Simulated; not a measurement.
# NiSnTh, PBE: a self-consistent calculation at fixed positions

Program: an electronic-structure code (development build), plane waves with its own PAW datasets. The cell is strained, with displaced atoms. It was generated, and needn't be a real material.

## Input

Lengths are in Å, energies in eV and positions fractional. Keys for the starting density, mixing and convergence are left out.

```yaml
crystal:
  lattice:
    - [0.03137, 3.315966, 3.317695]
    - [3.337585, 0.017403, 3.331661]
    - [3.336888, 3.329236, 0.018099]
  atoms:
    - { symbol: Ni, position: [0.995414, 0.001572, 0.001246] }
    - { symbol: Sn, position: [0.231998, 0.252173, 0.266611] }
    - { symbol: Th, position: [0.73238, 0.744464, 0.751055] }
kpoints:
  mp_grid: { grid: [5, 5, 5], shift: [0.0, 0.5, 0.5] }
magnetization:
  spin_polarized: false
scf:
  occupations: { method: fermi_dirac }
  lower_state_search: "off"
hamiltonian:
  pseudopotentials: { kind: paw }
  xc: pbe
basis:
  ecutwfc: 420
```

## Result

- Free energy: -25099.6211 eV per cell, -8366.5404 eV per atom (its zero depends on the PAW datasets)
- Energy extrapolated to zero smearing: -25099.6147 eV per cell
- Valence electrons: 44
- k-points at the start of the run: 63
- Spin: not polarised

Electrons near each atom are the smooth valence density's integral over a sphere (radii in Å: Ni 1.38, Sn 1.40, Th 1.40). The spheres may overlap, only waves up to 11 Å⁻¹ are summed, and the values aren't ionic charges.

| Atom | Electrons |
|---|---|
| Ni 1 | 17.71 |
| Sn 2 | 12.34 |
| Th 3 | 8.54 |

Long-wave Fourier components of the smooth valence density, as its integral over the cell times exp(-iG·r), in electrons:

| h k l | d, Å | Re | Im |
|---|---|---|---|
| 1 1 1 | 3.856 | 16.0 | 4.29 |
| 0 1 0 | 3.829 | 14.8 | -4.25 |
| 0 0 1 | 3.828 | 14.1 | -4.16 |
| 1 0 0 | 3.808 | 15.5 | -3.65 |
| 0 1 1 | 3.321 | 0.89 | 0.66 |
| 1 1 0 | 3.316 | 0.93 | -1.28 |
| 1 0 1 | 3.314 | 0.87 | -0.26 |
| 1 2 1 | 2.358 | 20.2 | 0.24 |
| 1 1 2 | 2.357 | 20.2 | -0.39 |
| 2 1 1 | 2.345 | 20.0 | 1.63 |
| 0 1 -1 | 2.342 | 20.0 | 0.63 |
| 1 0 -1 | 2.335 | 19.8 | 2.01 |
| 1 -1 0 | 2.335 | 19.9 | 1.39 |
| 1 2 2 | 2.013 | 9.59 | -4.19 |

This state isn't known to be the ground state.
